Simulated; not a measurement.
# Mg3Dy, PBE: a self-consistent calculation at fixed positions

Program: an electronic-structure code (development build), plane waves with its own PAW datasets. The cell is strained, with displaced atoms. It was generated, and needn't be a real material.

## Input

Lengths are in Å, energies in eV and positions fractional. Keys for the starting density, mixing and convergence are left out.

```yaml
crystal:
  lattice:
    - [0.0332, 3.429926, 3.562821]
    - [3.611404, -0.052299, 3.648319]
    - [3.616505, 3.520525, -0.057399]
  atoms:
    - { symbol: Mg, position: [0.455856, 0.505814, 0.49293] }
    - { symbol: Mg, position: [0.273996, 0.321093, 0.238083] }
    - { symbol: Mg, position: [0.738074, 0.698592, 0.809244] }
    - { symbol: Dy, position: [0.967358, 0.04187, 0.043416] }
kpoints:
  mp_grid: { grid: [5, 4, 4], shift: [0.0, 0.5, 0.0] }
magnetization:
  spin_polarized: true
scf:
  occupations: { method: fermi_dirac, width: 0.0131 }
hamiltonian:
  pseudopotentials: { kind: paw }
  xc: pbe
basis:
  ecutwfc: 420
```

## Result

- Free energy: -16376.0344 eV per cell, -4094.0086 eV per atom (its zero depends on the PAW datasets)
- Energy extrapolated to zero smearing: -16376.0317 eV per cell
- Valence electrons: 50
- k-points at the start of the run: 40
- Spin: collinear
- Total spin moment of the cell: about 4.7 μB

Electrons near each atom are the smooth valence density's integral over a sphere (radii in Å: Mg 1.40, Dy 1.40). The spheres may overlap, only waves up to 11 Å⁻¹ are summed, and the values aren't ionic charges. The spin moments are the program's own, from other spheres that don't overlap.

| Atom | Electrons | Spin moment, μB |
|---|---|---|
| Mg 1 | 9.00 | 0.00 |
| Mg 2 | 9.09 | 0.00 |
| Mg 3 | 9.06 | 0.01 |
| Dy 4 | 17.92 | 4.58 |

Long-wave Fourier components of the smooth valence density, as its integral over the cell times exp(-iG·r), in electrons:

| h k l | d, Å | Re | Im |
|---|---|---|---|
| 0 0 1 | 4.189 | 10.2 | -5.03 |
| 0 1 0 | 4.180 | 0.48 | -3.32 |
| 1 1 1 | 4.099 | 10.8 | -8.30 |
| 1 0 0 | 4.048 | 5.15 | 0.94 |
| 1 1 0 | 3.632 | 8.19 | 2.37 |
| 0 1 1 | 3.597 | 4.97 | -3.99 |
| 1 0 1 | 3.499 | 6.21 | 4.29 |
| 0 1 -1 | 2.572 | 28.4 | 0.49 |
| 1 2 1 | 2.566 | 25.4 | -7.75 |
| 1 0 -1 | 2.546 | 28.4 | 7.95 |
| 1 1 2 | 2.522 | 27.2 | -9.17 |
| 1 -1 0 | 2.494 | 28.2 | 7.17 |
| 2 1 1 | 2.471 | 27.6 | -1.27 |
| 1 2 0 | 2.208 | 12.5 | -5.81 |

This state isn't known to be the ground state. An open f shell has many self-consistent states, and a run often ends in a higher one.
